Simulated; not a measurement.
# B2Cl6, PBE: a self-consistent calculation at fixed positions

Program: an electronic-structure code (development build), plane waves with its own PAW datasets. The cell is a known structure type with other elements put in, then strained and with its atoms displaced. It was generated, and needn't be a real material.

## Input

Lengths are in Å, energies in eV and positions fractional. Keys for the starting density, mixing and convergence are left out.

```yaml
crystal:
  lattice:
    - [6.292161, -0.036442, 0.017715]
    - [-3.17764, 5.447479, -0.003416]
    - [0.018862, 0.00669, 6.606035]
  atoms:
    - { symbol: B, position: [0.339027, 0.669591, 0.249393] }
    - { symbol: B, position: [0.664544, 0.332787, 0.751747] }
    - { symbol: Cl, position: [0.048783, 0.363284, 0.250559] }
    - { symbol: Cl, position: [0.677062, 0.046862, 0.751147] }
    - { symbol: Cl, position: [0.643031, 0.691379, 0.251803] }
    - { symbol: Cl, position: [0.951211, 0.636564, 0.749118] }
    - { symbol: Cl, position: [0.314373, 0.962067, 0.251757] }
    - { symbol: Cl, position: [0.363247, 0.3054, 0.74222] }
kpoints:
  mp_grid: { grid: [4, 4, 3], shift: [0.5, 0.0, 0.0] }
magnetization:
  spin_polarized: false
scf:
  occupations: { method: fermi_dirac }
  lower_state_search: "off"
hamiltonian:
  pseudopotentials: { kind: paw }
  xc: pbe
basis:
  ecutwfc: 420
```

## Result

- Free energy: -6795.5754 eV per cell, -849.4469 eV per atom (its zero depends on the PAW datasets)
- Energy extrapolated to zero smearing: -6795.5754 eV per cell
- Valence electrons: 48
- k-points at the start of the run: 24
- Spin: not polarised

Electrons near each atom are the smooth valence density's integral over a sphere (radii in Å: B 1.15, Cl 1.28). The spheres may overlap, only waves up to 11 Å⁻¹ are summed, and the values aren't ionic charges.

| Atom | Electrons |
|---|---|
| B 1 | 2.83 |
| B 2 | 3.02 |
| Cl 3 | 6.23 |
| Cl 4 | 6.25 |
| Cl 5 | 6.23 |
| Cl 6 | 6.24 |
| Cl 7 | 6.19 |
| Cl 8 | 6.27 |

Long-wave Fourier components of the smooth valence density, as its integral over the cell times exp(-iG·r), in electrons:

| h k l | d, Å | Re | Im |
|---|---|---|---|
| 0 0 1 | 6.606 | -0.41 | 0.01 |
| 1 -1 0 | 5.471 | -3.17 | -0.74 |
| 0 1 0 | 5.429 | -2.53 | -0.35 |
| 1 0 0 | 5.417 | -3.38 | 0.04 |
| 1 -1 1 | 4.222 | 7.57 | -0.39 |
| 1 -1 -1 | 4.206 | -8.06 | 0.67 |
| 1 0 1 | 4.201 | -7.22 | -0.13 |
| 0 1 1 | 4.199 | 7.52 | 0.11 |
| 0 1 -1 | 4.190 | -7.31 | 0.15 |
| 1 0 -1 | 4.176 | 7.49 | 0.57 |
| 0 0 2 | 3.303 | -26.1 | -0.14 |
| 1 -2 0 | 3.153 | -7.09 | -0.52 |
| 2 -1 0 | 3.146 | -7.79 | 0.04 |
| 1 1 0 | 3.122 | -8.70 | 0.02 |

This state isn't known to be the ground state.
